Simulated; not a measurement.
# Cr5S8K, a composed functional: a self-consistent calculation at fixed positions

Program: an electronic-structure code (development build), plane waves with its own PAW datasets. The cell is a crystal's, with a point defect. It was generated, and needn't be a real material.

## Input

Lengths are in Å, energies in eV and positions fractional. Keys for the starting density, mixing and convergence are left out.

```yaml
crystal:
  lattice:
    - [-0.093603, 3.587216, -0.073533]
    - [8.853523, -2.035259, -0.093816]
    - [2.324121, 0.116738, -8.552944]
  atoms:
    - { symbol: Cr, position: [0.132956, 0.163184, 0.188285] }
    - { symbol: S, position: [0.839283, 0.818151, 0.822538] }
    - { symbol: S, position: [0.230368, 0.480573, 0.868268] }
    - { symbol: S, position: [0.743904, 0.522684, 0.161876] }
    - { symbol: S, position: [0.009206, 0.991716, 4.9e-05] }
    - { symbol: Cr, position: [0.310879, 0.683153, 0.981529] }
    - { symbol: Cr, position: [0.679439, 0.31936, 0.006195] }
    - { symbol: Cr, position: [0.284672, 0.57145, 0.348046] }
    - { symbol: Cr, position: [0.728606, 0.40738, 0.67383] }
    - { symbol: S, position: [0.571972, 0.126599, 0.854179] }
    - { symbol: S, position: [0.447722, 0.862236, 0.158048] }
    - { symbol: S, position: [0.181773, 0.359963, 0.50117] }
    - { symbol: S, position: [0.822606, 0.666555, 0.488204] }
    - { symbol: K, position: [0.533051, 0.997908, 0.50454] }
kpoints:
  mp_grid: { grid: [5, 2, 2], shift: [0.0, 0.0, 0.0] }
magnetization:
  spin_polarized: false
scf:
  occupations: { method: cold, width: 0.0183 }
  lower_state_search: "off"
hamiltonian:
  pseudopotentials: { kind: paw }
  xc:
    exchange: { pbe: { weight: 1.0, kappa: 0.47, mu: 0.1664 } }
    correlation: { pbe: { weight: 1.0, beta: 0.0726 } }
total_charge: 2
basis:
  ecutwfc: 420
```

## Result

- Free energy: -25416.8465 eV per cell, -1815.4890 eV per atom (its zero depends on the PAW datasets)
- Energy extrapolated to zero smearing: -25416.8462 eV per cell
- Valence electrons: 125
- k-points at the start of the run: 12
- Spin: not polarised

Electrons near each atom are the smooth valence density's integral over a sphere (radii in Å: Cr 1.40, S 1.32, K 1.40). The spheres may overlap, only waves up to 11 Å⁻¹ are summed, and the values aren't ionic charges.

| Atom | Electrons |
|---|---|
| Cr 1 | 12.88 |
| S 2 | 5.19 |
| S 3 | 5.34 |
| S 4 | 5.21 |
| S 5 | 5.32 |
| Cr 6 | 13.40 |
| Cr 7 | 13.38 |
| Cr 8 | 13.59 |
| Cr 9 | 13.06 |
| S 10 | 5.26 |
| S 11 | 5.20 |
| S 12 | 5.49 |
| S 13 | 5.15 |
| K 14 | 7.79 |

Long-wave Fourier components of the smooth valence density, as its integral over the cell times exp(-iG·r), in electrons:

| h k l | d, Å | Re | Im |
|---|---|---|---|
| 0 0 1 | 8.512 | 19.1 | -6.30 |
| 0 1 0 | 8.452 | -20.8 | -6.47 |
| 0 1 1 | 7.058 | 7.73 | -6.22 |
| 0 1 -1 | 5.306 | 2.97 | 0.95 |
| 0 1 2 | 4.313 | -16.1 | 0.06 |
| 0 2 1 | 4.290 | -41.8 | -1.85 |
| 0 0 2 | 4.256 | 15.0 | -1.01 |
| 0 2 0 | 4.226 | 3.14 | -4.32 |
| 1 -1 0 | 3.549 | -11.8 | 3.53 |
| 0 2 2 | 3.529 | 6.14 | 6.89 |
| 1 0 0 | 3.459 | -8.61 | -3.50 |
| 0 1 -2 | 3.437 | 15.7 | 11.5 |
| 0 2 -1 | 3.425 | 1.66 | -2.92 |
| 1 0 1 | 3.320 | -21.2 | -6.17 |

This state isn't known to be the ground state.
